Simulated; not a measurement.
# Ni2Ag2O4, PBE +U: a self-consistent calculation at fixed positions

Program: an electronic-structure code (development build), plane waves with its own PAW datasets. The cell matches entry 1509486 of the Crystallography Open Database, at 1.014 times its volume per atom.

## Input

Lengths are in Å, energies in eV and positions fractional. Keys for the starting density, mixing and convergence are left out.

```yaml
crystal:
  lattice:
    - [0.0, 1.70467662, 12.30321949]
    - [2.95257336, 0.0, 0.0]
    - [0.0, -1.70466657, 6.15160974]
  atoms:
    - { symbol: Ni, position: [0.0, 0.5, 0.5] }
    - { symbol: Ni, position: [0.5, 0.0, 0.5] }
    - { symbol: Ag, position: [0.0, 0.0, 0.0] }
    - { symbol: Ag, position: [0.5, 0.5, 0.0] }
    - { symbol: O, position: [0.1155, 0.0, 0.1155] }
    - { symbol: O, position: [0.6155, 0.5, 0.1155] }
    - { symbol: O, position: [0.3845, 0.5, 0.8845] }
    - { symbol: O, position: [0.8845, 0.0, 0.8845] }
kpoints:
  mp_grid: { grid: [4, 6, 7], shift: [0.0, 0.5, 0.5] }
magnetization:
  spin_polarized: true
scf:
  occupations: { method: methfessel_paxton, width: 0.0115 }
hamiltonian:
  pseudopotentials: { kind: paw }
  xc: pbe
  hubbard:
    projectors: all-electron-ortho-atomic
    sites: [{ species: Ni, l: d, u_eff: 4.41 }]
basis:
  ecutwfc: 420
```

## Result

- Free energy: -29121.4630 eV per cell, -3640.1829 eV per atom (its zero depends on the PAW datasets)
- Energy extrapolated to zero smearing: -29121.4630 eV per cell
- Valence electrons: 98
- k-points at the start of the run: 45
- Spin: collinear
- Total spin moment of the cell: about 2.0 μB

Electrons near each atom are the smooth valence density's integral over a sphere (radii in Å: Ni 1.38, Ag 1.40, O 0.95). The spheres may overlap, only waves up to 11 Å⁻¹ are summed, and the values aren't ionic charges. The spin moments are the program's own, from other spheres that don't overlap.

| Atom | Electrons | Spin moment, μB |
|---|---|---|
| Ni 1 | 18.41 | 1.17 |
| Ni 2 | 18.41 | 1.17 |
| Ag 3 | 18.03 | -0.05 |
| Ag 4 | 18.03 | -0.05 |
| O 5 | 5.64 | -0.09 |
| O 6 | 5.64 | -0.09 |
| O 7 | 5.64 | -0.09 |
| O 8 | 5.64 | -0.09 |

Long-wave Fourier components of the smooth valence density, as its integral over the cell times exp(-iG·r), in electrons:

| h k l | d, Å | Re | Im |
|---|---|---|---|
| 2 0 1 | 6.152 | -11.9 | 0.00 |
| 4 0 2 | 3.076 | 46.6 | 0.00 |
| 0 0 1 | 2.533 | 8.86 | 0.00 |
| 1 1 0 | 2.533 | 8.87 | 0.00 |
| 1 -1 0 | 2.533 | 8.87 | 0.00 |
| 2 0 0 | 2.464 | 47.3 | 0.00 |
| 1 1 1 | 2.464 | 47.3 | 0.00 |
| 1 -1 1 | 2.464 | 47.3 | 0.00 |
| 3 1 1 | 2.236 | 28.7 | 0.00 |
| 3 -1 1 | 2.236 | 28.7 | 0.00 |
| 2 0 2 | 2.236 | 28.7 | 0.00 |
| 4 0 1 | 2.102 | -15.1 | 0.00 |
| 3 1 2 | 2.102 | -15.1 | 0.00 |
| 3 -1 2 | 2.102 | -15.1 | 0.00 |

This state isn't known to be the ground state.
